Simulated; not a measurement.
# K2Al2F8, r2SCAN: a self-consistent calculation at fixed positions

Program: an electronic-structure code (development build), plane waves with its own PAW datasets. The cell is strained, with displaced atoms. It was generated, and needn't be a real material.

## Input

Lengths are in Å, energies in eV and positions fractional. Keys for the starting density, mixing and convergence are left out.

```yaml
crystal:
  lattice:
    - [5.004318, 0.048331, -0.017573]
    - [0.048331, 5.19589, -0.058363]
    - [-0.02148, -0.071337, 6.129718]
  atoms:
    - { symbol: K, position: [0.985411, 0.487992, 0.512455] }
    - { symbol: K, position: [0.488067, 0.994259, 0.494873] }
    - { symbol: Al, position: [0.027218, 0.007718, 0.007952] }
    - { symbol: Al, position: [0.506733, 0.505721, 0.000773] }
    - { symbol: F, position: [0.293626, 0.792354, 0.004652] }
    - { symbol: F, position: [0.217859, 0.285822, 0.003502] }
    - { symbol: F, position: [0.703271, 0.196542, 0.006101] }
    - { symbol: F, position: [0.793142, 0.715071, 0.99258] }
    - { symbol: F, position: [0.016981, 0.997362, 0.27938] }
    - { symbol: F, position: [0.513118, 0.493534, 0.715436] }
    - { symbol: F, position: [0.998745, 0.99736, 0.707316] }
    - { symbol: F, position: [0.507493, 0.494783, 0.283715] }
kpoints:
  mp_grid: { grid: [4, 4, 3], shift: [0.0, 0.0, 0.5] }
magnetization:
  spin_polarized: false
scf:
  occupations: { method: fermi_dirac }
  lower_state_search: "off"
hamiltonian:
  pseudopotentials: { kind: paw }
  xc: r2scan
basis:
  ecutwfc: 500
```

## Result

- Free energy: -10663.9533 eV per cell, -888.6628 eV per atom (its zero depends on the PAW datasets)
- Energy extrapolated to zero smearing: -10663.9533 eV per cell
- Valence electrons: 80
- k-points at the start of the run: 26
- Spin: not polarised

Electrons near each atom are the smooth valence density's integral over a sphere (radii in Å: K 1.40, Al 1.40, F 0.96). The spheres may overlap, only waves up to 11 Å⁻¹ are summed, and the values aren't ionic charges.

| Atom | Electrons |
|---|---|
| K 1 | 7.81 |
| K 2 | 7.81 |
| Al 3 | 5.09 |
| Al 4 | 4.73 |
| F 5 | 6.88 |
| F 6 | 6.86 |
| F 7 | 6.83 |
| F 8 | 6.83 |
| F 9 | 6.84 |
| F 10 | 6.81 |
| F 11 | 6.78 |
| F 12 | 6.81 |

Long-wave Fourier components of the smooth valence density, as the integral over the cell of the density times exp(-iG·r), in electrons:

| h k l | d, Å | Re | Im |
|---|---|---|---|
| 0 0 1 | 6.128 | 9.46 | -0.16 |
| 0 1 0 | 5.194 | 1.04 | -0.42 |
| 1 0 0 | 5.004 | -0.62 | 0.07 |
| 0 1 -1 | 4.008 | 1.14 | 1.40 |
| 0 1 1 | 3.919 | 0.39 | -0.57 |
| 1 0 -1 | 3.889 | 0.65 | -1.10 |
| 1 0 1 | 3.863 | -2.02 | 0.39 |
| 1 1 0 | 3.638 | 12.0 | -1.70 |
| 1 -1 0 | 3.570 | 12.5 | -2.48 |
| 1 1 -1 | 3.157 | 4.86 | 3.11 |
| 1 1 1 | 3.100 | 3.87 | 1.44 |
| 1 -1 1 | 3.099 | 4.90 | 0.69 |
| 1 -1 -1 | 3.070 | 5.26 | 0.42 |
| 0 0 2 | 3.064 | 12.9 | -1.93 |

This state isn't known to be the ground state.
